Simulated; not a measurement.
# Co4B2, PBE: a self-consistent calculation at fixed positions

Program: an electronic-structure code (development build), plane waves with its own PAW datasets. The cell is strained, with displaced atoms. It was generated, and needn't be a real material.

## Input

Lengths are in Å, energies in eV and positions fractional. Keys for the starting density, mixing and convergence are left out.

```yaml
crystal:
  lattice:
    - [-2.539944, 2.526831, 2.128331]
    - [2.53153, -2.529531, 2.121541]
    - [2.528375, 2.517963, -2.13154]
  atoms:
    - { symbol: Co, position: [0.486089, 0.487376, 0.331795] }
    - { symbol: Co, position: [0.597713, 0.923606, 0.992197] }
    - { symbol: Co, position: [0.099885, 0.109914, 0.749089] }
    - { symbol: Co, position: [0.974492, 0.672783, 0.052474] }
    - { symbol: B, position: [0.001232, 0.490029, 0.551247] }
    - { symbol: B, position: [0.507264, 0.014163, 0.52994] }
kpoints:
  mp_grid: { grid: [6, 6, 5], shift: [0.5, 0.5, 0.0] }
magnetization:
  spin_polarized: false
scf:
  occupations: { method: fermi_dirac }
  lower_state_search: "off"
hamiltonian:
  pseudopotentials: { kind: paw }
  xc: pbe
basis:
  ecutwfc: 420
```

## Result

- Free energy: -20816.4540 eV per cell, -3469.4090 eV per atom (its zero depends on the PAW datasets)
- Energy extrapolated to zero smearing: -20816.3019 eV per cell
- Valence electrons: 74
- k-points at the start of the run: 90
- Spin: not polarised

Electrons near each atom are the smooth valence density's integral over a sphere (radii in Å: Co 1.39, B 1.15). The spheres may overlap, only waves up to 11 Å⁻¹ are summed, and the values aren't ionic charges.

| Atom | Electrons |
|---|---|
| Co 1 | 17.43 |
| Co 2 | 17.40 |
| Co 3 | 17.46 |
| Co 4 | 17.34 |
| B 5 | 3.03 |
| B 6 | 3.09 |

Long-wave Fourier components of the smooth valence density, as the integral over the cell of the density times exp(-iG·r), in electrons:

| h k l | d, Å | Re | Im |
|---|---|---|---|
| 1 -1 0 | 3.581 | 13.2 | 0.21 |
| 0 0 1 | 3.564 | 16.5 | -1.11 |
| 1 0 -1 | 3.261 | 0.97 | -7.44 |
| 0 1 -1 | 3.252 | 1.19 | -6.05 |
| 1 0 0 | 3.248 | -0.23 | 0.85 |
| 0 1 0 | 3.248 | 2.57 | 8.08 |
| 1 -1 -1 | 2.530 | -7.79 | -2.04 |
| 1 -1 1 | 2.522 | -17.2 | 1.68 |
| 1 1 -1 | 2.125 | -33.0 | 13.2 |
| 2 -1 -1 | 2.002 | 0.07 | -34.6 |
| 2 -1 0 | 1.997 | -4.27 | -24.8 |
| 1 0 -2 | 1.997 | -4.24 | 27.6 |
| 1 -2 0 | 1.997 | -9.11 | 23.5 |
| 1 -2 1 | 1.996 | -5.67 | 33.1 |

This state isn't known to be the ground state. Spin polarisation was switched off, and a magnetic state may lie much lower.
